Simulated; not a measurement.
# SnAuMg, a composed functional: a self-consistent calculation at fixed positions

Program: an electronic-structure code (development build), plane waves with its own PAW datasets. The cell is strained, with displaced atoms. It was generated, and needn't be a real material.

## Input

Lengths are in Å, energies in eV and positions fractional. Keys for the starting density, mixing and convergence are left out.

```yaml
crystal:
  lattice:
    - [0.074164, 3.275105, 3.235547]
    - [3.278825, 0.063494, 3.246216]
    - [3.273356, 3.280305, 0.068964]
  atoms:
    - { symbol: Sn, position: [0.980042, 0.022349, 0.037939] }
    - { symbol: Au, position: [0.252534, 0.236321, 0.250767] }
    - { symbol: Mg, position: [0.478714, 0.531472, 0.528686] }
kpoints:
  mp_grid: { grid: [5, 5, 5], shift: [0.0, 0.0, 0.0] }
magnetization:
  spin_polarized: false
scf:
  occupations: { method: tetrahedron }
  lower_state_search: "off"
hamiltonian:
  pseudopotentials: { kind: paw }
  xc: { exchange: slater, correlation: vwn5 }
basis:
  ecutwfc: 420
```

## Result

- Free energy: -20649.0018 eV per cell, -6883.0006 eV per atom (its zero depends on the PAW datasets)
- Valence electrons: 43
- k-points at the start of the run: 63
- Spin: not polarised

Electrons near each atom are the smooth valence density's integral over a sphere (radii in Å: Sn 1.40, Au 1.40, Mg 1.40). The spheres may overlap, only waves up to 11 Å⁻¹ are summed, and the values aren't ionic charges.

| Atom | Electrons |
|---|---|
| Sn 1 | 12.33 |
| Au 2 | 18.03 |
| Mg 3 | 8.98 |

Long-wave Fourier components of the smooth valence density, as its integral over the cell times exp(-iG·r), in electrons:

| h k l | d, Å | Re | Im |
|---|---|---|---|
| 1 1 1 | 3.810 | 0.93 | 13.4 |
| 0 1 0 | 3.712 | 3.12 | -13.5 |
| 0 0 1 | 3.702 | 1.66 | -14.6 |
| 1 0 0 | 3.695 | 1.61 | -13.5 |
| 1 0 1 | 3.245 | 3.44 | -1.06 |
| 0 1 1 | 3.238 | 2.41 | -6.93 |
| 1 1 0 | 3.205 | 3.51 | -1.47 |
| 1 1 2 | 2.316 | 19.9 | -4.99 |
| 1 2 1 | 2.306 | 19.9 | -3.74 |
| 2 1 1 | 2.301 | 20.9 | -1.05 |
| 1 -1 0 | 2.268 | 20.1 | 2.75 |
| 0 1 -1 | 2.260 | 20.6 | 1.25 |
| 1 0 -1 | 2.251 | 19.9 | 3.95 |
| 2 1 2 | 1.980 | -0.38 | -6.99 |

This state isn't known to be the ground state.
